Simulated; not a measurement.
# Ni2Br4Mn2As2Zn, r2SCAN: a self-consistent calculation at fixed positions

Program: an electronic-structure code (development build), plane waves with its own PAW datasets. The cell is a stack of two films. It was generated, and needn't be a real material.

## Input

Lengths are in Å, energies in eV and positions fractional. Keys for the starting density, mixing and convergence are left out.

```yaml
crystal:
  lattice:
    - [6.701068, 0.060821, -0.061199]
    - [-0.513352, 4.007058, -0.04133]
    - [-0.094776, -0.122214, 10.097132]
  atoms:
    - { symbol: Ni, position: [0.786359, 0.163253, 0.15315] }
    - { symbol: Ni, position: [0.85299, 0.692661, 0.464554] }
    - { symbol: Br, position: [0.500051, 0.527691, 0.072816] }
    - { symbol: Br, position: [0.59383, 0.089347, 0.356148] }
    - { symbol: Br, position: [0.949152, 0.742288, 0.19614] }
    - { symbol: Br, position: [0.083677, 0.228822, 0.499068] }
    - { symbol: Mn, position: [0.811409, 0.157008, 0.683955] }
    - { symbol: Mn, position: [0.069072, 0.150276, 0.939952] }
    - { symbol: As, position: [0.222864, 0.144699, 0.688097] }
    - { symbol: As, position: [0.723606, 0.187607, 0.932001] }
    - { symbol: Zn, position: [0.436908, 0.605908, 0.816746] }
kpoints:
  mp_grid: { grid: [3, 5, 2], shift: [0.5, 0.5, 0.5] }
magnetization:
  spin_polarized: false
scf:
  occupations: { method: fermi_dirac }
  lower_state_search: "off"
hamiltonian:
  pseudopotentials: { kind: paw }
  xc: r2scan
basis:
  ecutwfc: 500
```

## Result

- Free energy: -43715.0147 eV per cell, -3974.0922 eV per atom (its zero depends on the PAW datasets)
- Energy extrapolated to zero smearing: -43714.7578 eV per cell
- Valence electrons: 136
- k-points at the start of the run: 15
- Spin: not polarised

Electrons near each atom are the smooth valence density's integral over a sphere (radii in Å: Ni 1.38, Br 1.40, Mn 1.40, As 1.40, Zn 1.40). The spheres may overlap, only waves up to 11 Å⁻¹ are summed, and the values aren't ionic charges.

| Atom | Electrons |
|---|---|
| Ni 1 | 17.86 |
| Ni 2 | 17.16 |
| Br 3 | 6.10 |
| Br 4 | 6.09 |
| Br 5 | 6.27 |
| Br 6 | 6.33 |
| Mn 7 | 13.93 |
| Mn 8 | 14.01 |
| As 9 | 14.20 |
| As 10 | 14.16 |
| Zn 11 | 10.96 |

Long-wave Fourier components of the smooth valence density, as its integral over the cell times exp(-iG·r), in electrons:

| h k l | d, Å | Re | Im |
|---|---|---|---|
| 0 0 1 | 10.094 | 10.3 | 16.0 |
| 1 0 0 | 6.653 | 21.3 | 34.8 |
| 1 0 -1 | 5.610 | -31.0 | 5.49 |
| 1 0 1 | 5.502 | 11.1 | -0.14 |
| 0 0 2 | 5.047 | 4.75 | -2.62 |
| 1 0 -2 | 4.063 | 9.14 | 16.7 |
| 0 1 0 | 4.011 | 20.0 | -33.9 |
| 1 0 2 | 3.980 | 18.5 | 2.39 |
| 0 1 -1 | 3.758 | -9.27 | -26.5 |
| 0 1 1 | 3.698 | 20.1 | -18.6 |
| 1 -1 0 | 3.630 | 7.49 | 18.3 |
| 1 -1 1 | 3.426 | -21.0 | 36.6 |
| 1 -1 -1 | 3.406 | 1.21 | 9.71 |
| 0 0 3 | 3.365 | -8.06 | -5.82 |

This state isn't known to be the ground state.
